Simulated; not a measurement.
# Ca2W2O8, a composed functional: a self-consistent calculation at fixed positions

Program: an electronic-structure code (development build), plane waves with its own PAW datasets. The cell is disordered. It was generated, and needn't be a real material.

## Input

Lengths are in Å, energies in eV and positions fractional. Keys for the starting density, mixing and convergence are left out.

```yaml
crystal:
  lattice:
    - [5.671323, 0.411086, 0.312866]
    - [-1.252914, 4.741337, -0.164852]
    - [-0.682881, 0.085966, 5.849253]
  atoms:
    - { symbol: Ca, position: [0.675209, 0.45237, 0.370504] }
    - { symbol: Ca, position: [0.39565, 0.871066, 0.588026] }
    - { symbol: W, position: [0.149915, 0.315091, 0.346805] }
    - { symbol: W, position: [0.239524, 0.33118, 0.856631] }
    - { symbol: O, position: [0.82, 0.015678, 0.500862] }
    - { symbol: O, position: [0.020229, 0.828424, 0.34273] }
    - { symbol: O, position: [0.45258, 0.048927, 0.144226] }
    - { symbol: O, position: [0.931646, 0.95963, 0.993511] }
    - { symbol: O, position: [0.385224, 0.682018, 0.138538] }
    - { symbol: O, position: [0.971975, 0.843203, 0.714529] }
    - { symbol: O, position: [0.657375, 0.654582, 0.865196] }
    - { symbol: O, position: [0.716654, 0.182935, 0.990456] }
kpoints:
  mp_grid: { grid: [3, 4, 3], shift: [0.5, 0.5, 0.5] }
magnetization:
  spin_polarized: false
scf:
  occupations: { method: fermi_dirac }
  lower_state_search: "off"
hamiltonian:
  pseudopotentials: { kind: paw }
  xc:
    exchange: { pbe: { weight: 1.0, kappa: 0.964, mu: 0.2772 } }
    correlation: { pbe: { weight: 1.0, beta: 0.0602 } }
basis:
  ecutwfc: 420
```

## Result

- Free energy: -29180.8373 eV per cell, -2431.7364 eV per atom (its zero depends on the PAW datasets)
- Energy extrapolated to zero smearing: -29180.6685 eV per cell
- Valence electrons: 96
- k-points at the start of the run: 18
- Spin: not polarised

Electrons near each atom are the smooth valence density's integral over a sphere (radii in Å: Ca 1.40, W 1.40, O 0.95). The spheres may overlap, only waves up to 11 Å⁻¹ are summed, and the values aren't ionic charges.

| Atom | Electrons |
|---|---|
| Ca 1 | 8.53 |
| Ca 2 | 8.59 |
| W 3 | 12.03 |
| W 4 | 11.84 |
| O 5 | 5.47 |
| O 6 | 5.44 |
| O 7 | 5.39 |
| O 8 | 5.30 |
| O 9 | 5.44 |
| O 10 | 5.33 |
| O 11 | 5.35 |
| O 12 | 5.31 |

Long-wave Fourier components of the smooth valence density, as its integral over the cell times exp(-iG·r), in electrons:

| h k l | d, Å | Re | Im |
|---|---|---|---|
| 0 0 1 | 5.879 | -0.24 | -5.14 |
| 1 0 0 | 5.585 | 1.82 | -5.87 |
| 0 1 0 | 4.821 | 6.33 | -2.77 |
| 1 0 -1 | 4.174 | -4.94 | -0.12 |
| 1 -1 0 | 4.040 | 13.5 | 7.69 |
| 1 0 1 | 3.935 | -6.58 | 1.03 |
| 0 1 -1 | 3.729 | 4.81 | -7.26 |
| 0 1 1 | 3.726 | -6.06 | -0.84 |
| 1 -1 -1 | 3.397 | 4.78 | -3.46 |
| 1 1 0 | 3.354 | 0.34 | 2.76 |
| 1 -1 1 | 3.266 | 1.17 | 10.6 |
| 1 1 -1 | 2.959 | 2.50 | 8.32 |
| 0 0 2 | 2.939 | 3.04 | 12.7 |
| 1 1 1 | 2.869 | -3.44 | 1.35 |

This state isn't known to be the ground state.
